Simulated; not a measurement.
# PbNBi3, r2SCAN: a self-consistent calculation at fixed positions

Program: an electronic-structure code (development build), plane waves with its own PAW datasets. The cell is a known structure type with other elements put in, at an estimated volume, with no exact symmetry. It was generated, and needn't be a real material.

## Input

Lengths are in Å, energies in eV and positions fractional. Keys for the starting density, mixing and convergence are left out.

```yaml
crystal:
  lattice:
    - [5.21667087, -0.11045412, 0.03844714]
    - [-0.11045412, 5.26210977, 0.04035636]
    - [0.03844714, 0.04035636, 5.3480419]
  atoms:
    - { symbol: Pb, position: [0.510168, 0.511248, 0.528483] }
    - { symbol: "N", position: [0.039115, 0.016588, 0.986024] }
    - { symbol: Bi, position: [0.007713, 0.493887, 0.510393] }
    - { symbol: Bi, position: [0.547274, 0.009605, 0.532262] }
    - { symbol: Bi, position: [0.476075, 0.501724, 0.991024] }
kpoints:
  mp_grid: { grid: [4, 4, 4], shift: [0.5, 0.5, 0.0] }
magnetization:
  spin_polarized: false
scf:
  occupations: { method: gaussian, width: 0.0144 }
  lower_state_search: "off"
hamiltonian:
  pseudopotentials: { kind: paw }
  xc: r2scan
basis:
  ecutwfc: 500
```

## Result

- Free energy: -49525.0519 eV per cell, -9905.0104 eV per atom (its zero depends on the PAW datasets)
- Energy extrapolated to zero smearing: -49525.0513 eV per cell
- Valence electrons: 64
- k-points at the start of the run: 32
- Spin: not polarised

Electrons near each atom are the smooth valence density's integral over a sphere (radii in Å: Pb 1.40, N 1.02, Bi 1.40). The spheres may overlap, only waves up to 11 Å⁻¹ are summed, and the values aren't ionic charges.

| Atom | Electrons |
|---|---|
| Pb 1 | 12.77 |
| N 2 | 4.15 |
| Bi 3 | 12.95 |
| Bi 4 | 12.93 |
| Bi 5 | 12.92 |

Long-wave Fourier components of the smooth valence density, as its integral over the cell times exp(-iG·r), in electrons:

| h k l | d, Å | Re | Im |
|---|---|---|---|
| 0 0 1 | 5.347 | -18.0 | 6.23 |
| 0 1 0 | 5.258 | -18.3 | -0.74 |
| 1 0 0 | 5.213 | -17.7 | 0.71 |
| 1 -1 0 | 3.783 | 3.53 | 4.21 |
| 0 1 1 | 3.779 | 3.46 | -0.49 |
| 1 0 1 | 3.761 | 2.17 | -8.37 |
| 0 1 -1 | 3.720 | 3.35 | 0.52 |
| 1 0 -1 | 3.705 | 3.10 | -2.19 |
| 1 1 0 | 3.626 | 3.57 | 2.19 |
| 1 -1 -1 | 3.089 | 19.9 | -1.79 |
| 1 -1 1 | 3.088 | 19.0 | -1.79 |
| 1 1 1 | 3.031 | 18.4 | -1.79 |
| 1 1 -1 | 2.972 | 18.7 | -1.82 |
| 0 0 2 | 2.674 | 29.0 | -4.65 |

This state isn't known to be the ground state.
